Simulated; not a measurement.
# Tl2Sn2, r2SCAN: a self-consistent calculation at fixed positions

Program: an electronic-structure code (development build), plane waves with its own PAW datasets. The cell is strained, with displaced atoms. It was generated, and needn't be a real material.

## Input

Lengths are in Å, energies in eV and positions fractional. Keys for the starting density, mixing and convergence are left out.

```yaml
crystal:
  lattice:
    - [5.157268, -0.018109, -0.02684]
    - [-0.018109, 5.186843, 0.080905]
    - [-0.02297, 0.069241, 4.41141]
  atoms:
    - { symbol: Tl, position: [0.5164, 0.497012, 0.988001] }
    - { symbol: Sn, position: [0.048202, 0.538359, 0.539658] }
    - { symbol: Sn, position: [0.497164, 0.962782, 0.494184] }
    - { symbol: Tl, position: [0.007156, 0.990649, 0.960149] }
kpoints:
  mp_grid: { grid: [4, 4, 4], shift: [0.0, 0.5, 0.0] }
magnetization:
  spin_polarized: false
scf:
  occupations: { method: fermi_dirac }
  lower_state_search: "off"
hamiltonian:
  pseudopotentials: { kind: paw }
  xc: r2scan
basis:
  ecutwfc: 500
```

## Result

- Free energy: -34993.6976 eV per cell, -8748.4244 eV per atom (its zero depends on the PAW datasets)
- Energy extrapolated to zero smearing: -34993.6665 eV per cell
- Valence electrons: 54
- k-points at the start of the run: 32
- Spin: not polarised

Electrons near each atom are the smooth valence density's integral over a sphere (radii in Å: Tl 1.40, Sn 1.40). The spheres may overlap, only waves up to 11 Å⁻¹ are summed, and the values aren't ionic charges.

| Atom | Electrons |
|---|---|
| Tl 1 | 11.26 |
| Sn 2 | 12.12 |
| Sn 3 | 12.09 |
| Tl 4 | 11.27 |

Long-wave Fourier components of the smooth valence density, as its integral over the cell times exp(-iG·r), in electrons:

| h k l | d, Å | Re | Im |
|---|---|---|---|
| 0 1 0 | 5.185 | 0.00 | 5.73 |
| 1 0 0 | 5.157 | -0.46 | -2.97 |
| 0 0 1 | 4.410 | -2.18 | 5.23 |
| 1 -1 0 | 3.669 | -2.14 | 0.74 |
| 1 1 0 | 3.644 | -0.64 | 1.94 |
| 0 1 1 | 3.412 | -1.06 | -5.00 |
| 1 0 -1 | 3.369 | -0.21 | -0.54 |
| 1 0 1 | 3.335 | 1.15 | 6.89 |
| 0 1 -1 | 3.308 | 0.06 | -2.69 |
| 1 -1 -1 | 2.862 | 27.8 | -4.06 |
| 1 1 1 | 2.829 | 25.5 | -1.67 |
| 1 1 -1 | 2.789 | 27.1 | -3.08 |
| 1 -1 1 | 2.780 | 27.3 | -3.04 |
| 0 2 0 | 2.592 | 24.1 | 0.81 |

This state isn't known to be the ground state.
